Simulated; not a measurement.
# Ru12Y, a composed functional: a self-consistent calculation at fixed positions

Program: an electronic-structure code (development build), plane waves with its own PAW datasets. The cell is a known structure type with other elements put in, then strained and with its atoms displaced. It was generated, and needn't be a real material.

## Input

Lengths are in Å, energies in eV and positions fractional. Keys for the starting density, mixing and convergence are left out.

```yaml
crystal:
  lattice:
    - [-0.039836, 0.15023, 5.289828]
    - [4.492018, -4.394281, 2.482468]
    - [4.481168, 4.343596, -2.550563]
  atoms:
    - { symbol: Ru, position: [0.990469, 0.351009, 0.355283] }
    - { symbol: Ru, position: [0.375241, 0.652371, 0.382435] }
    - { symbol: Ru, position: [0.017773, 0.636923, 0.65597] }
    - { symbol: Ru, position: [0.665265, 0.351864, 0.631827] }
    - { symbol: "Y", position: [0.003618, 0.989696, 0.996499] }
    - { symbol: Ru, position: [0.514423, 0.787589, 0.776326] }
    - { symbol: Ru, position: [0.272045, 0.226019, 0.790625] }
    - { symbol: Ru, position: [0.508093, 0.23227, 0.207756] }
    - { symbol: Ru, position: [0.738073, 0.798298, 0.221657] }
    - { symbol: Ru, position: [0.508159, 0.0055, 0.512716] }
    - { symbol: Ru, position: [0.490736, 0.484452, 0.004165] }
    - { symbol: Ru, position: [0.999984, 0.9939, 0.498595] }
    - { symbol: Ru, position: [0.990919, 0.492139, 0.995566] }
kpoints:
  mp_grid: { grid: [4, 3, 3], shift: [0.0, 0.0, 0.5] }
magnetization:
  spin_polarized: false
scf:
  occupations: { method: fermi_dirac }
  lower_state_search: "off"
hamiltonian:
  pseudopotentials: { kind: paw }
  xc: { exchange: b88, correlation: lyp }
basis:
  ecutwfc: 420
```

## Result

- Free energy: -74568.2918 eV per cell, -5736.0224 eV per atom (its zero depends on the PAW datasets)
- Energy extrapolated to zero smearing: -74567.9803 eV per cell
- Valence electrons: 203
- k-points at the start of the run: 19
- Spin: not polarised

Electrons near each atom are the smooth valence density's integral over a sphere (radii in Å: Ru 1.40, Y 1.40). The spheres may overlap, only waves up to 11 Å⁻¹ are summed, and the values aren't ionic charges.

| Atom | Electrons |
|---|---|
| Ru 1 | 15.06 |
| Ru 2 | 15.11 |
| Ru 3 | 15.09 |
| Ru 4 | 15.13 |
| Y 5 | 8.84 |
| Ru 6 | 15.27 |
| Ru 7 | 15.33 |
| Ru 8 | 15.41 |
| Ru 9 | 15.17 |
| Ru 10 | 15.36 |
| Ru 11 | 15.48 |
| Ru 12 | 15.40 |
| Ru 13 | 15.34 |

Long-wave Fourier components of the smooth valence density, as its integral over the cell times exp(-iG·r), in electrons:

| h k l | d, Å | Re | Im |
|---|---|---|---|
| 0 1 0 | 6.344 | -13.9 | -2.66 |
| 0 0 1 | 6.277 | -15.4 | 2.77 |
| 1 0 0 | 4.658 | -10.5 | 3.69 |
| 1 0 -1 | 4.582 | -14.0 | -2.37 |
| 1 1 0 | 4.524 | -11.3 | 2.16 |
| 0 1 1 | 4.486 | -22.9 | -4.44 |
| 0 1 -1 | 4.438 | -19.2 | -2.68 |
| 1 1 -1 | 4.430 | -17.7 | 8.96 |
| 1 -1 0 | 3.279 | 2.08 | 1.30 |
| 1 -1 -1 | 3.262 | 8.79 | 0.05 |
| 1 0 1 | 3.239 | 7.20 | -1.09 |
| 1 1 1 | 3.202 | 0.30 | -0.18 |
| 0 2 0 | 3.172 | -2.04 | 8.79 |
| 1 0 -2 | 3.163 | -3.31 | -5.85 |

This state isn't known to be the ground state.
